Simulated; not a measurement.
# B5H9, r2SCAN: a self-consistent calculation at fixed positions

Program: an electronic-structure code (development build), plane waves with its own PAW datasets. The cell is a slab in vacuum. It was generated, and needn't be a real material.

## Input

Lengths are in Å, energies in eV and positions fractional. Keys for the starting density, mixing and convergence are left out.

```yaml
crystal:
  lattice:
    - [5.747306, 0.0, 0.0]
    - [-1.622351, 5.476645, 0.0]
    - [0.0, 0.0, 20.16101884]
  atoms:
    - { symbol: B, position: [0.204341, 0.743261, 0.52999221] }
    - { symbol: H, position: [0.497173, 0.118628, 0.50466082] }
    - { symbol: H, position: [0.947854, 0.99783, 0.57570474] }
    - { symbol: H, position: [0.842685, 0.466089, 0.50878646] }
    - { symbol: H, position: [0.386419, 0.58061, 0.43516573] }
    - { symbol: H, position: [0.270961, 0.677556, 0.57839432] }
    - { symbol: B, position: [0.31931, 0.012194, 0.48609707] }
    - { symbol: B, position: [0.018182, 0.933124, 0.52647019] }
    - { symbol: B, position: [0.979771, 0.654339, 0.48560883] }
    - { symbol: B, position: [0.269545, 0.73471, 0.45308935] }
    - { symbol: H, position: [0.131714, 0.10821, 0.47672394] }
    - { symbol: H, position: [0.857341, 0.84272, 0.48177327] }
    - { symbol: H, position: [0.035206, 0.670962, 0.42657939] }
    - { symbol: H, position: [0.32623, 0.9506, 0.42160568] }
kpoints:
  mp_grid: { grid: [3, 4, 1], shift: [0.5, 0.0, 0.0] }
magnetization:
  spin_polarized: false
scf:
  occupations: { method: fermi_dirac }
  lower_state_search: "off"
hamiltonian:
  pseudopotentials: { kind: paw }
  xc: r2scan
efield:
  axis: 3
  dipole_correction: true
basis:
  ecutwfc: 500
```

## Result

- Free energy: -925.2722 eV per cell, -66.0909 eV per atom (its zero depends on the PAW datasets)
- Energy extrapolated to zero smearing: -925.2722 eV per cell
- Valence electrons: 24
- k-points at the start of the run: 7
- Spin: not polarised

Electrons near each atom are the smooth valence density's integral over a sphere (radii in Å: B 1.15, H 0.66). The spheres may overlap, only waves up to 11 Å⁻¹ are summed, and the values aren't ionic charges.

| Atom | Electrons |
|---|---|
| B 1 | 4.02 |
| H 2 | 0.86 |
| H 3 | 0.79 |
| H 4 | 0.75 |
| H 5 | 0.70 |
| H 6 | 0.81 |
| B 7 | 3.78 |
| B 8 | 3.59 |
| B 9 | 3.91 |
| B 10 | 3.72 |
| H 11 | 0.74 |
| H 12 | 0.76 |
| H 13 | 0.82 |
| H 14 | 0.76 |

Long-wave Fourier components of the smooth valence density, as its integral over the cell times exp(-iG·r), in electrons:

| h k l | d, Å | Re | Im |
|---|---|---|---|
| 0 0 1 | 20.161 | -22.9 | -0.82 |
| 0 0 2 | 10.081 | 19.7 | 1.48 |
| 0 0 3 | 6.720 | -15.3 | -1.86 |
| 1 0 0 | 5.511 | 5.21 | -8.17 |
| 0 1 0 | 5.477 | 3.74 | 9.15 |
| 1 0 1 | 5.316 | -5.79 | 8.42 |
| 1 0 -1 | 5.316 | -4.28 | 6.90 |
| 0 1 1 | 5.285 | -3.15 | -8.10 |
| 0 1 -1 | 5.285 | -4.10 | -9.12 |
| 0 0 4 | 5.040 | 10.6 | 1.94 |
| 1 0 2 | 4.835 | 5.86 | -7.62 |
| 1 0 -2 | 4.835 | 3.18 | -4.91 |
| 0 1 2 | 4.812 | 2.46 | 6.21 |
| 0 1 -2 | 4.812 | 4.14 | 8.04 |

This state isn't known to be the ground state.
